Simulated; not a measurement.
# Tm2Rh4Ge4, a composed functional: a self-consistent calculation at fixed positions

Program: an electronic-structure code (development build), plane waves with its own PAW datasets. The cell is a slab in vacuum. It was generated, and needn't be a real material.

## Input

Lengths are in Å, energies in eV and positions fractional. Keys for the starting density, mixing and convergence are left out.

```yaml
crystal:
  lattice:
    - [4.156734, 0.0, 0.0]
    - [-1.939198, -5.148233, 0.0]
    - [0.0, 0.0, 23.40826877]
  atoms:
    - { symbol: Tm, position: [0.077025, 0.193077, 0.42121694] }
    - { symbol: Tm, position: [0.225429, 0.542535, 0.57509121] }
    - { symbol: Rh, position: [0.840576, 0.595444, 0.37760252] }
    - { symbol: Rh, position: [0.958298, 0.893573, 0.52696491] }
    - { symbol: Rh, position: [0.381322, 0.74182, 0.45915427] }
    - { symbol: Rh, position: [0.690332, 0.091522, 0.61344272] }
    - { symbol: Ge, position: [0.832938, 0.551756, 0.47470678] }
    - { symbol: Ge, position: [0.969556, 0.767321, 0.63688045] }
    - { symbol: Ge, position: [0.431346, 0.842415, 0.36311955] }
    - { symbol: Ge, position: [0.596133, 0.132421, 0.52753045] }
kpoints:
  mp_grid: { grid: [5, 4, 1], shift: [0.5, 0.5, 0.0] }
magnetization:
  spin_polarized: false
scf:
  occupations: { method: fermi_dirac }
  lower_state_search: "off"
hamiltonian:
  pseudopotentials: { kind: paw }
  xc: { exchange: { pbe: 0.84, slater: 0.16 }, correlation: lda }
efield:
  axis: 3
  dipole_correction: true
  amplitude: 0.069
basis:
  ecutwfc: 420
```

## Result

- Free energy: -68834.0972 eV per cell, -6883.4097 eV per atom (its zero depends on the PAW datasets)
- Energy extrapolated to zero smearing: -68833.6761 eV per cell
- Valence electrons: 170
- k-points at the start of the run: 10
- Spin: not polarised

Electrons near each atom are the smooth valence density's integral over a sphere (radii in Å: Tm 1.40, Rh 1.40, Ge 1.40). The spheres may overlap, only waves up to 11 Å⁻¹ are summed, and the values aren't ionic charges.

| Atom | Electrons |
|---|---|
| Tm 1 | 20.97 |
| Tm 2 | 21.16 |
| Rh 3 | 16.42 |
| Rh 4 | 16.86 |
| Rh 5 | 16.85 |
| Rh 6 | 16.54 |
| Ge 7 | 14.21 |
| Ge 8 | 13.00 |
| Ge 9 | 13.18 |
| Ge 10 | 13.94 |

Long-wave Fourier components of the smooth valence density, as its integral over the cell times exp(-iG·r), in electrons:

| h k l | d, Å | Re | Im |
|---|---|---|---|
| 0 0 1 | 23.408 | -144 | -2.42 |
| 0 0 2 | 11.704 | 79.6 | 2.99 |
| 0 0 3 | 7.803 | -12.1 | -1.35 |
| 0 0 4 | 5.852 | -28.4 | -1.14 |
| 0 1 0 | 5.148 | 3.27 | 27.5 |
| 0 1 1 | 5.028 | 0.44 | -14.9 |
| 0 1 -1 | 5.028 | -4.48 | -25.9 |
| 0 1 2 | 4.713 | -2.97 | -2.78 |
| 0 1 -2 | 4.713 | 2.05 | 12.4 |
| 0 0 5 | 4.682 | 32.4 | 2.60 |
| 0 1 3 | 4.297 | 1.17 | 12.1 |
| 0 1 -3 | 4.297 | 1.66 | 1.50 |
| 0 0 6 | 3.901 | -13.1 | -2.10 |
| 1 0 0 | 3.890 | 21.2 | 4.60 |

This state isn't known to be the ground state.
